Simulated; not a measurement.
# O8Ba4Pb2, a composed functional: a self-consistent calculation at fixed positions

Program: an electronic-structure code (development build), plane waves with its own PAW datasets. The cell is strained, with displaced atoms. It was generated, and needn't be a real material.

## Input

Lengths are in Å, energies in eV and positions fractional. Keys for the starting density, mixing and convergence are left out.

```yaml
crystal:
  lattice:
    - [0.058626, 8.128599, -0.004004]
    - [4.126156, 0.029313, 0.0806]
    - [1.95297, 2.049905, -7.062323]
  atoms:
    - { symbol: O, position: [0.998212, 0.4957, 0.00428] }
    - { symbol: O, position: [0.501838, 0.512518, 0.001507] }
    - { symbol: O, position: [0.238709, 0.994306, 0.988297] }
    - { symbol: O, position: [0.743825, 0.976217, 0.001145] }
    - { symbol: Ba, position: [0.157964, 0.309011, 0.302859] }
    - { symbol: Ba, position: [0.681005, 0.30936, 0.294906] }
    - { symbol: Ba, position: [0.322403, 0.634874, 0.735279] }
    - { symbol: Ba, position: [0.825639, 0.663792, 0.718348] }
    - { symbol: Pb, position: [0.988147, 0.991853, 0.984639] }
    - { symbol: Pb, position: [0.501527, 0.022215, 0.002364] }
    - { symbol: O, position: [0.068625, 0.181565, 0.692492] }
    - { symbol: O, position: [0.56667, 0.116772, 0.698183] }
    - { symbol: O, position: [0.411356, 0.847027, 0.307318] }
    - { symbol: O, position: [0.934239, 0.838791, 0.310736] }
kpoints:
  mp_grid: { grid: [3, 5, 3], shift: [0.0, 0.0, 0.0] }
magnetization:
  spin_polarized: false
scf:
  occupations: { method: fermi_dirac, width: 0.0407 }
  lower_state_search: "off"
hamiltonian:
  pseudopotentials: { kind: paw }
  xc: { exchange: r2scan, correlation: pbe }
basis:
  ecutwfc: 500
```

## Result

- Free energy: -52251.5981 eV per cell, -3732.2570 eV per atom (its zero depends on the PAW datasets)
- Energy extrapolated to zero smearing: -52251.5981 eV per cell
- Valence electrons: 116
- k-points at the start of the run: 23
- Spin: not polarised

Electrons near each atom are the smooth valence density's integral over a sphere (radii in Å: O 0.95, Ba 1.40, Pb 1.40). The spheres may overlap, only waves up to 11 Å⁻¹ are summed, and the values aren't ionic charges.

| Atom | Electrons |
|---|---|
| O 1 | 5.81 |
| O 2 | 5.80 |
| O 3 | 5.78 |
| O 4 | 5.90 |
| Ba 5 | 7.38 |
| Ba 6 | 7.36 |
| Ba 7 | 7.40 |
| Ba 8 | 7.40 |
| Pb 9 | 12.62 |
| Pb 10 | 12.50 |
| O 11 | 5.69 |
| O 12 | 5.66 |
| O 13 | 5.62 |
| O 14 | 5.63 |

Long-wave Fourier components of the smooth valence density, as the integral over the cell of the density times exp(-iG·r), in electrons:

| h k l | d, Å | Re | Im |
|---|---|---|---|
| 1 0 0 | 7.811 | 1.72 | 0.77 |
| 0 0 1 | 7.098 | 32.2 | 1.79 |
| 1 0 1 | 6.170 | -0.69 | 0.88 |
| 1 0 -1 | 4.652 | -1.30 | 0.84 |
| 0 1 0 | 4.000 | 20.6 | -0.43 |
| 0 1 1 | 3.921 | 14.9 | 0.92 |
| 2 0 1 | 3.908 | 15.6 | 1.32 |
| 2 0 0 | 3.906 | 19.8 | 0.41 |
| 1 1 1 | 3.653 | -0.21 | 0.53 |
| 1 -1 0 | 3.642 | -0.49 | 1.09 |
| 1 0 2 | 3.631 | 1.69 | 3.24 |
| 0 0 2 | 3.549 | 5.61 | 4.76 |
| 1 1 0 | 3.484 | -2.07 | 1.37 |
| 1 -1 -1 | 3.373 | 2.75 | -2.29 |

This state isn't known to be the ground state.
